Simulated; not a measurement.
# O3Pt2K2Na4, r2SCAN: a self-consistent calculation at fixed positions

Program: an electronic-structure code (development build), plane waves with its own PAW datasets. The cell is a crystal's, with a point defect. It was generated, and needn't be a real material.

## Input

Lengths are in Å, energies in eV and positions fractional. Keys for the starting density, mixing and convergence are left out.

```yaml
crystal:
  lattice:
    - [9.250243, 0.05794, 0.049978]
    - [0.032626, 5.418795, 0.003257]
    - [0.020572, 0.002381, 3.990017]
  atoms:
    - { symbol: O, position: [0.652552, 0.26541, 0.487349] }
    - { symbol: O, position: [0.345451, 0.732796, 0.488849] }
    - { symbol: O, position: [0.847442, 0.759531, 0.026641] }
    - { symbol: Pt, position: [0.490892, 0.49975, 0.484254] }
    - { symbol: Pt, position: [0.003287, 0.002751, 0.997153] }
    - { symbol: K, position: [0.492149, 0.013595, 0.972559] }
    - { symbol: K, position: [0.004977, 0.480118, 0.515787] }
    - { symbol: Na, position: [0.71622, 0.404804, 0.006031] }
    - { symbol: Na, position: [0.273963, 0.589107, 0.997744] }
    - { symbol: Na, position: [0.234289, 0.065916, 0.481558] }
    - { symbol: Na, position: [0.782075, 0.906903, 0.497608] }
kpoints:
  mp_grid: { grid: [2, 4, 5], shift: [0.0, 0.0, 0.5] }
magnetization:
  spin_polarized: false
scf:
  occupations: { method: fermi_dirac }
  lower_state_search: "off"
hamiltonian:
  pseudopotentials: { kind: paw }
  xc: r2scan
basis:
  ecutwfc: 500
```

## Result

- Free energy: -35819.7249 eV per cell, -3256.3386 eV per atom (its zero depends on the PAW datasets)
- Energy extrapolated to zero smearing: -35819.5818 eV per cell
- Valence electrons: 108
- k-points at the start of the run: 22
- Spin: not polarised

Electrons near each atom are the smooth valence density's integral over a sphere (radii in Å: O 0.95, Pt 1.40, K 1.40, Na 1.40). The spheres may overlap, only waves up to 11 Å⁻¹ are summed, and the values aren't ionic charges.

| Atom | Electrons |
|---|---|
| O 1 | 5.68 |
| O 2 | 5.77 |
| O 3 | 5.65 |
| Pt 4 | 17.46 |
| Pt 5 | 17.04 |
| K 6 | 7.89 |
| K 7 | 7.88 |
| Na 8 | 8.54 |
| Na 9 | 8.46 |
| Na 10 | 8.51 |
| Na 11 | 8.55 |

Long-wave Fourier components of the smooth valence density, as its integral over the cell times exp(-iG·r), in electrons:

| h k l | d, Å | Re | Im |
|---|---|---|---|
| 1 0 0 | 9.249 | -3.74 | 2.62 |
| 0 1 0 | 5.418 | 0.01 | 4.71 |
| 1 1 0 | 4.700 | 26.4 | 3.67 |
| 1 -1 0 | 4.651 | 15.3 | -3.43 |
| 2 0 0 | 4.625 | 7.73 | 6.94 |
| 0 0 1 | 3.990 | -5.16 | -2.21 |
| 1 0 1 | 3.678 | 18.0 | 5.39 |
| 1 0 -1 | 3.650 | 17.1 | 3.50 |
| 2 1 0 | 3.539 | -19.1 | -3.49 |
| 2 -1 0 | 3.497 | 18.2 | 4.82 |
| 0 1 1 | 3.215 | 11.6 | 4.51 |
| 0 1 -1 | 3.211 | 10.8 | 2.35 |
| 3 0 0 | 3.083 | 5.90 | -1.15 |
| 1 1 1 | 3.051 | 2.15 | 0.64 |

This state isn't known to be the ground state.
